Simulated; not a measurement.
# Sn2O2, PBE: a self-consistent calculation at fixed positions

Program: an electronic-structure code (development build), plane waves with its own PAW datasets. The cell is a known structure type with other elements put in, at an estimated volume. It was generated, and needn't be a real material.

## Input

Lengths are in Å, energies in eV and positions fractional. Keys for the starting density, mixing and convergence are left out.

```yaml
crystal:
  lattice:
    - [3.718836, 0.0, 0.0]
    - [1.859418, -5.049765, 0.0]
    - [0.0, 0.0, -3.725739]
  atoms:
    - { symbol: Sn, position: [0.12, 0.76, 0.75] }
    - { symbol: Sn, position: [0.88, 0.24, 0.25] }
    - { symbol: O, position: [0.356, 0.288, 0.75] }
    - { symbol: O, position: [0.644, 0.712, 0.25] }
kpoints:
  mp_grid: { grid: [5, 4, 5], shift: [0.0, 0.0, 0.5] }
magnetization:
  spin_polarized: false
scf:
  occupations: { method: methfessel_paxton, width: 0.0448 }
  lower_state_search: "off"
hamiltonian:
  pseudopotentials: { kind: paw }
  xc: pbe
basis:
  ecutwfc: 420
```

## Result

- Free energy: -13181.6093 eV per cell, -3295.4023 eV per atom (its zero depends on the PAW datasets)
- Energy extrapolated to zero smearing: -13181.6093 eV per cell
- Valence electrons: 40
- k-points at the start of the run: 33
- Spin: not polarised

Electrons near each atom are the smooth valence density's integral over a sphere (radii in Å: Sn 1.40, O 0.95). The spheres may overlap, only waves up to 11 Å⁻¹ are summed, and the values aren't ionic charges.

| Atom | Electrons |
|---|---|
| Sn 1 | 11.98 |
| Sn 2 | 11.98 |
| O 3 | 5.48 |
| O 4 | 5.48 |

Long-wave Fourier components of the smooth valence density, as its integral over the cell times exp(-iG·r), in electrons:

| h k l | d, Å | Re | Im |
|---|---|---|---|
| 0 1 0 | 5.050 | -1.09 | 0.00 |
| 1 0 0 | 3.490 | 7.26 | 0.00 |
| 1 1 0 | 3.490 | 7.26 | 0.00 |
| 0 1 1 | 2.998 | -7.41 | 0.00 |
| 0 1 -1 | 2.998 | 7.41 | 0.00 |
| 1 0 1 | 2.547 | 15.8 | 0.00 |
| 1 0 -1 | 2.547 | -15.8 | 0.00 |
| 1 1 1 | 2.547 | -15.8 | 0.00 |
| 1 1 -1 | 2.547 | 15.8 | 0.00 |
| 0 2 0 | 2.525 | -20.5 | 0.00 |
| 1 2 0 | 2.496 | -1.56 | 0.00 |
| 1 -1 0 | 2.496 | -1.56 | 0.00 |
| 0 2 1 | 2.090 | -4.36 | 0.00 |
| 0 2 -1 | 2.090 | 4.36 | 0.00 |

This state isn't known to be the ground state.
